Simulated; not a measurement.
# F5ClKRb2Re, PBE: a self-consistent calculation at fixed positions

Program: an electronic-structure code (development build), plane waves with its own PAW datasets. The cell is a crystal's, with a point defect. It was generated, and needn't be a real material.

## Input

Lengths are in Å, energies in eV and positions fractional. Keys for the starting density, mixing and convergence are left out.

```yaml
crystal:
  lattice:
    - [-0.004048, 4.745855, 4.740849]
    - [4.737841, 0.00148, 4.735322]
    - [4.740743, 4.743229, -0.001422]
  atoms:
    - { symbol: F, position: [0.780262, 0.237856, 0.257122] }
    - { symbol: Cl, position: [0.245359, 0.771354, 0.227409] }
    - { symbol: F, position: [0.219972, 0.757648, 0.757133] }
    - { symbol: F, position: [0.764949, 0.261127, 0.765969] }
    - { symbol: F, position: [0.301636, 0.15863, 0.777124] }
    - { symbol: F, position: [0.777699, 0.717427, 0.246794] }
    - { symbol: K, position: [0.502943, 0.551292, 0.481781] }
    - { symbol: Rb, position: [0.257009, 0.241556, 0.280556] }
    - { symbol: Rb, position: [0.740996, 0.809331, 0.698858] }
    - { symbol: Re, position: [0.032263, 0.058903, 0.935503] }
kpoints:
  mp_grid: { grid: [4, 4, 4], shift: [0.5, 0.0, 0.5] }
magnetization:
  spin_polarized: false
scf:
  occupations: { method: fermi_dirac }
  lower_state_search: "off"
hamiltonian:
  pseudopotentials: { kind: paw }
  xc: pbe
basis:
  ecutwfc: 420
```

## Result

- Free energy: -24065.2285 eV per cell, -2406.5229 eV per atom (its zero depends on the PAW datasets)
- Energy extrapolated to zero smearing: -24065.0580 eV per cell
- Valence electrons: 84
- k-points at the start of the run: 32
- Spin: not polarised

Electrons near each atom are the smooth valence density's integral over a sphere (radii in Å: F 0.96, Cl 1.28, K 1.40, Rb 1.40, Re 1.40). The spheres may overlap, only waves up to 11 Å⁻¹ are summed, and the values aren't ionic charges.

| Atom | Electrons |
|---|---|
| F 1 | 6.62 |
| Cl 2 | 6.33 |
| F 3 | 6.64 |
| F 4 | 6.66 |
| F 5 | 6.77 |
| F 6 | 6.66 |
| K 7 | 8.15 |
| Rb 8 | 7.44 |
| Rb 9 | 7.45 |
| Re 10 | 13.48 |

Long-wave Fourier components of the smooth valence density, as its integral over the cell times exp(-iG·r), in electrons:

| h k l | d, Å | Re | Im |
|---|---|---|---|
| 1 0 0 | 5.479 | 6.25 | -1.06 |
| 0 0 1 | 5.475 | 3.12 | 4.23 |
| 1 1 1 | 5.473 | 6.46 | 0.31 |
| 0 1 0 | 5.471 | 10.4 | -2.23 |
| 1 0 1 | 4.744 | 19.1 | -2.28 |
| 0 1 1 | 4.741 | 16.5 | 3.53 |
| 1 1 0 | 4.739 | 15.6 | -9.79 |
| 1 0 -1 | 3.354 | 9.15 | -5.38 |
| 2 1 1 | 3.354 | 13.4 | -1.92 |
| 1 -1 0 | 3.354 | 11.2 | -2.43 |
| 1 1 2 | 3.353 | 13.8 | 3.35 |
| 0 1 -1 | 3.351 | 11.5 | -13.8 |
| 1 2 1 | 3.349 | 9.23 | -17.0 |
| 2 0 1 | 2.861 | 5.32 | -0.86 |

This state isn't known to be the ground state.
